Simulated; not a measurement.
# O9C3Ca2Na2, r2SCAN: a self-consistent calculation at fixed positions

Program: an electronic-structure code (development build), plane waves with its own PAW datasets. The cell is disordered. It was generated, and needn't be a real material.

## Input

Lengths are in Å, energies in eV and positions fractional. Keys for the starting density, mixing and convergence are left out.

```yaml
crystal:
  lattice:
    - [5.688786, -0.517549, 0.334776]
    - [0.520364, 6.425096, 0.010286]
    - [-0.278626, 0.927091, 6.07581]
  atoms:
    - { symbol: O, position: [0.000404, 0.953104, 0.68445] }
    - { symbol: O, position: [0.294583, 0.514628, 0.33224] }
    - { symbol: O, position: [0.603549, 0.290189, 0.317976] }
    - { symbol: O, position: [0.390668, 0.206287, 0.118953] }
    - { symbol: O, position: [0.604071, 0.573708, 0.187652] }
    - { symbol: O, position: [0.829628, 0.846611, 0.952338] }
    - { symbol: C, position: [0.595192, 0.411421, 0.952162] }
    - { symbol: C, position: [0.796181, 0.418964, 0.686599] }
    - { symbol: O, position: [0.262435, 0.009547, 0.346457] }
    - { symbol: O, position: [0.926096, 0.227408, 0.488989] }
    - { symbol: O, position: [0.759628, 0.114371, 0.737187] }
    - { symbol: C, position: [0.543597, 0.964764, 0.03829] }
    - { symbol: Ca, position: [0.33631, 0.224401, 0.673589] }
    - { symbol: Ca, position: [0.221097, 0.651099, 0.915956] }
    - { symbol: Na, position: [0.952844, 0.191493, 0.085853] }
    - { symbol: Na, position: [0.933104, 0.730982, 0.386333] }
kpoints:
  mp_grid: { grid: [3, 3, 3], shift: [0.0, 0.5, 0.0] }
magnetization:
  spin_polarized: false
scf:
  occupations: { method: fermi_dirac }
  lower_state_search: "off"
hamiltonian:
  pseudopotentials: { kind: paw }
  xc: r2scan
basis:
  ecutwfc: 500
```

## Result

- Free energy: -12455.1596 eV per cell, -778.4475 eV per atom (its zero depends on the PAW datasets)
- Energy extrapolated to zero smearing: -12455.0059 eV per cell
- Valence electrons: 104
- k-points at the start of the run: 14
- Spin: not polarised

Electrons near each atom are the smooth valence density's integral over a sphere (radii in Å: O 0.95, C 1.06, Ca 1.40, Na 1.40). The spheres may overlap, only waves up to 11 Å⁻¹ are summed, and the values aren't ionic charges.

| Atom | Electrons |
|---|---|
| O 1 | 5.39 |
| O 2 | 5.37 |
| O 3 | 5.26 |
| O 4 | 5.38 |
| O 5 | 5.28 |
| O 6 | 5.38 |
| C 7 | 3.24 |
| C 8 | 3.14 |
| O 9 | 5.34 |
| O 10 | 5.32 |
| O 11 | 5.37 |
| C 12 | 3.04 |
| Ca 13 | 8.36 |
| Ca 14 | 8.30 |
| Na 15 | 8.31 |
| Na 16 | 8.23 |

Long-wave Fourier components of the smooth valence density, as the integral over the cell of the density times exp(-iG·r), in electrons:

| h k l | d, Å | Re | Im |
|---|---|---|---|
| 0 1 0 | 6.375 | 4.61 | -14.8 |
| 0 0 1 | 6.085 | 4.16 | -6.37 |
| 1 0 0 | 5.722 | 5.70 | 1.88 |
| 0 1 1 | 4.768 | 0.95 | 13.1 |
| 1 -1 0 | 4.279 | 9.65 | -7.24 |
| 1 1 0 | 4.238 | 12.2 | 11.9 |
| 1 0 1 | 4.170 | -10.1 | 9.29 |
| 1 0 -1 | 4.167 | -5.06 | -4.55 |
| 0 1 -1 | 4.108 | -1.82 | -3.88 |
| 1 -1 -1 | 3.675 | 4.62 | 12.9 |
| 1 1 1 | 3.651 | -4.65 | 3.32 |
| 1 -1 1 | 3.348 | -5.96 | 7.00 |
| 1 1 -1 | 3.326 | 8.22 | -0.86 |
| 0 2 0 | 3.187 | -12.3 | -12.5 |

This state isn't known to be the ground state.
